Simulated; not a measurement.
# Sn7Ce3Ni2, PBE: a self-consistent calculation at fixed positions

Program: an electronic-structure code (development build), plane waves with its own PAW datasets. The cell is strained, with displaced atoms. It was generated, and needn't be a real material.

## Input

Lengths are in Å, energies in eV and positions fractional. Keys for the starting density, mixing and convergence are left out.

```yaml
crystal:
  lattice:
    - [4.643715, 0.077352, -0.010538]
    - [2.090478, -13.656252, -0.227746]
    - [0.010538, -0.074376, -4.426058]
  atoms:
    - { symbol: Sn, position: [0.083232, 0.815443, 0.529381] }
    - { symbol: Sn, position: [0.931325, 0.206684, 0.503177] }
    - { symbol: Sn, position: [0.003175, 0.991118, 0.97832] }
    - { symbol: Ce, position: [0.433308, 0.027031, 0.487573] }
    - { symbol: Ce, position: [0.221948, 0.631448, 0.017002] }
    - { symbol: Ce, position: [0.869458, 0.381078, 0.001776] }
    - { symbol: Ni, position: [0.385359, 0.248875, 0.562126] }
    - { symbol: Ni, position: [0.561516, 0.748692, 0.560402] }
    - { symbol: Sn, position: [0.368941, 0.160597, 0.016478] }
    - { symbol: Sn, position: [0.601603, 0.811454, 0.003105] }
    - { symbol: Sn, position: [0.318606, 0.427165, 0.462577] }
    - { symbol: Sn, position: [0.739764, 0.560014, 0.453685] }
kpoints:
  mp_grid: { grid: [4, 2, 4], shift: [0.0, 0.5, 0.0] }
magnetization:
  spin_polarized: false
scf:
  occupations: { method: fermi_dirac }
  lower_state_search: "off"
hamiltonian:
  pseudopotentials: { kind: paw }
  xc: pbe
basis:
  ecutwfc: 420
```

## Result

- Free energy: -73579.0897 eV per cell, -6131.5908 eV per atom (its zero depends on the PAW datasets)
- Energy extrapolated to zero smearing: -73578.7411 eV per cell
- Valence electrons: 170
- k-points at the start of the run: 16
- Spin: not polarised

Electrons near each atom are the smooth valence density's integral over a sphere (radii in Å: Sn 1.40, Ce 1.40, Ni 1.38). The spheres may overlap, only waves up to 11 Å⁻¹ are summed, and the values aren't ionic charges.

| Atom | Electrons |
|---|---|
| Sn 1 | 12.40 |
| Sn 2 | 12.50 |
| Sn 3 | 12.28 |
| Ce 4 | 9.51 |
| Ce 5 | 9.32 |
| Ce 6 | 9.35 |
| Ni 7 | 18.11 |
| Ni 8 | 18.12 |
| Sn 9 | 12.56 |
| Sn 10 | 12.50 |
| Sn 11 | 12.44 |
| Sn 12 | 12.39 |

Long-wave Fourier components of the smooth valence density, as the integral over the cell of the density times exp(-iG·r), in electrons:

| h k l | d, Å | Re | Im |
|---|---|---|---|
| 0 1 0 | 13.684 | 5.30 | -1.09 |
| 0 2 0 | 6.842 | -29.1 | -0.95 |
| 1 0 0 | 4.602 | -18.4 | -11.3 |
| 0 3 0 | 4.561 | -17.1 | -5.86 |
| 1 1 0 | 4.551 | -16.2 | -10.9 |
| 0 0 1 | 4.424 | -31.6 | 7.12 |
| 0 1 1 | 4.251 | 12.2 | 11.0 |
| 1 -1 0 | 4.194 | 22.4 | -1.75 |
| 0 1 -1 | 4.169 | 15.7 | -2.08 |
| 1 2 0 | 4.082 | 18.8 | 9.34 |
| 0 2 1 | 3.773 | 19.7 | -16.0 |
| 0 2 -1 | 3.660 | 25.3 | 13.2 |
| 1 -2 0 | 3.600 | 24.1 | -2.73 |
| 1 3 0 | 3.483 | 9.38 | 11.4 |

This state isn't known to be the ground state. Spin polarisation was switched off, and a magnetic state may lie much lower.
